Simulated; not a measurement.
# K4Ag2Sb2, PBE: a self-consistent calculation at fixed positions

Program: an electronic-structure code (development build), plane waves with its own PAW datasets. The cell is strained, with displaced atoms. It was generated, and needn't be a real material.

## Input

Lengths are in Å, energies in eV and positions fractional. Keys for the starting density, mixing and convergence are left out.

```yaml
crystal:
  lattice:
    - [5.130331, 4.207163, -0.045236]
    - [5.046253, -4.101279, 0.267581]
    - [-0.133748, 0.236971, -6.333563]
  atoms:
    - { symbol: K, position: [0.690976, 0.962641, 0.75628] }
    - { symbol: K, position: [0.332465, 0.032072, 0.265657] }
    - { symbol: K, position: [0.964188, 0.687651, 0.23174] }
    - { symbol: K, position: [0.00981, 0.322014, 0.721688] }
    - { symbol: Ag, position: [0.503865, 0.511167, 0.020783] }
    - { symbol: Ag, position: [0.517364, 0.466599, 0.495291] }
    - { symbol: Sb, position: [0.22132, 0.776002, 0.757727] }
    - { symbol: Sb, position: [0.764421, 0.239947, 0.198871] }
kpoints:
  mp_grid: { grid: [3, 3, 3], shift: [0.5, 0.0, 0.5] }
magnetization:
  spin_polarized: false
scf:
  occupations: { method: fermi_dirac }
  lower_state_search: "off"
hamiltonian:
  pseudopotentials: { kind: paw }
  xc: pbe
basis:
  ecutwfc: 420
```

## Result

- Free energy: -34304.0230 eV per cell, -4288.0029 eV per atom (its zero depends on the PAW datasets)
- Energy extrapolated to zero smearing: -34304.0228 eV per cell
- Valence electrons: 104
- k-points at the start of the run: 14
- Spin: not polarised

Electrons near each atom are the smooth valence density's integral over a sphere (radii in Å: K 1.40, Ag 1.40, Sb 1.40). The spheres may overlap, only waves up to 11 Å⁻¹ are summed, and the values aren't ionic charges.

| Atom | Electrons |
|---|---|
| K 1 | 7.85 |
| K 2 | 7.84 |
| K 3 | 7.84 |
| K 4 | 7.84 |
| Ag 5 | 18.05 |
| Ag 6 | 18.03 |
| Sb 7 | 13.11 |
| Sb 8 | 13.25 |

Long-wave Fourier components of the smooth valence density, as the integral over the cell of the density times exp(-iG·r), in electrons:

| h k l | d, Å | Re | Im |
|---|---|---|---|
| 1 0 0 | 6.498 | -22.4 | 4.14 |
| 0 1 0 | 6.354 | -22.4 | -2.08 |
| 0 0 1 | 6.316 | 3.80 | -2.09 |
| 1 1 0 | 5.084 | 41.1 | 0.07 |
| 0 1 -1 | 4.684 | 13.8 | -0.17 |
| 1 0 1 | 4.601 | 13.1 | 7.47 |
| 1 0 -1 | 4.460 | -12.3 | -1.69 |
| 0 1 1 | 4.299 | -13.2 | 6.40 |
| 1 -1 0 | 4.145 | 1.47 | -6.29 |
| 1 1 -1 | 4.048 | 4.28 | -0.03 |
| 1 1 1 | 3.877 | 4.16 | -1.51 |
| 1 -1 1 | 3.592 | -19.9 | 2.11 |
| 1 -1 -1 | 3.351 | 13.9 | 6.75 |
| 2 0 0 | 3.249 | 11.7 | -2.49 |

This state isn't known to be the ground state.
